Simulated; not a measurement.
# Ge4Hf4Pt4, PBE: a self-consistent calculation at fixed positions

Program: an electronic-structure code (development build), plane waves with its own PAW datasets. The cell is a known structure type with other elements put in, at an estimated volume. It was generated, and needn't be a real material.

## Input

Lengths are in Å, energies in eV and positions fractional. Keys for the starting density, mixing and convergence are left out.

```yaml
crystal:
  lattice:
    - [6.719846, 0.0, 0.0]
    - [0.0, 3.984297, 0.0]
    - [0.0, 0.0, 7.701812]
  atoms:
    - { symbol: Ge, position: [0.7573, 0.25, 0.6223] }
    - { symbol: Ge, position: [0.7427, 0.75, 0.1223] }
    - { symbol: Ge, position: [0.2573, 0.25, 0.8777] }
    - { symbol: Ge, position: [0.2427, 0.75, 0.3777] }
    - { symbol: Hf, position: [0.0257, 0.25, 0.1779] }
    - { symbol: Hf, position: [0.4743, 0.75, 0.6779] }
    - { symbol: Hf, position: [0.5257, 0.25, 0.3221] }
    - { symbol: Hf, position: [0.9743, 0.75, 0.8221] }
    - { symbol: Pt, position: [0.1448, 0.25, 0.5631] }
    - { symbol: Pt, position: [0.3552, 0.75, 0.0631] }
    - { symbol: Pt, position: [0.6448, 0.25, 0.9369] }
    - { symbol: Pt, position: [0.8552, 0.75, 0.4369] }
kpoints:
  mp_grid: { grid: [3, 5, 3], shift: [0.0, 0.0, 0.0] }
magnetization:
  spin_polarized: false
scf:
  occupations: { method: cold, width: 0.1088 }
  lower_state_search: "off"
hamiltonian:
  pseudopotentials: { kind: paw }
  xc: pbe
basis:
  ecutwfc: 420
```

## Result

- Free energy: -130168.0595 eV per cell, -10847.3383 eV per atom (its zero depends on the PAW datasets)
- Energy extrapolated to zero smearing: -130168.0626 eV per cell
- Valence electrons: 232
- k-points at the start of the run: 12
- Spin: not polarised

Electrons near each atom are the smooth valence density's integral over a sphere (radii in Å: Ge 1.40, Hf 1.40, Pt 1.40). The spheres may overlap, only waves up to 11 Å⁻¹ are summed, and the values aren't ionic charges.

| Atom | Electrons |
|---|---|
| Ge 1 | 13.44 |
| Ge 2 | 13.44 |
| Ge 3 | 13.44 |
| Ge 4 | 13.44 |
| Hf 5 | 23.88 |
| Hf 6 | 23.88 |
| Hf 7 | 23.88 |
| Hf 8 | 23.88 |
| Pt 9 | 17.20 |
| Pt 10 | 17.20 |
| Pt 11 | 17.20 |
| Pt 12 | 17.20 |

Long-wave Fourier components of the smooth valence density, as its integral over the cell times exp(-iG·r), in electrons:

| h k l | d, Å | Re | Im |
|---|---|---|---|
| 1 0 1 | 5.064 | 2.93 | 0.00 |
| 1 0 -1 | 5.064 | 2.93 | 0.00 |
| 0 0 2 | 3.851 | -10.8 | 0.00 |
| 0 1 1 | 3.539 | -20.2 | 0.00 |
| 0 1 -1 | 3.539 | 20.2 | 0.00 |
| 2 0 0 | 3.360 | 17.8 | 0.00 |
| 1 0 2 | 3.341 | 4.82 | 0.00 |
| 1 0 -2 | 3.341 | -4.82 | 0.00 |
| 1 1 1 | 3.131 | -0.61 | 0.00 |
| 1 1 -1 | 3.131 | -0.61 | 0.00 |
| 1 -1 1 | 3.131 | 0.61 | 0.00 |
| 1 -1 -1 | 3.131 | 0.61 | 0.00 |
| 2 0 1 | 3.080 | -5.91 | 0.00 |
| 2 0 -1 | 3.080 | 5.91 | 0.00 |

This state isn't known to be the ground state.
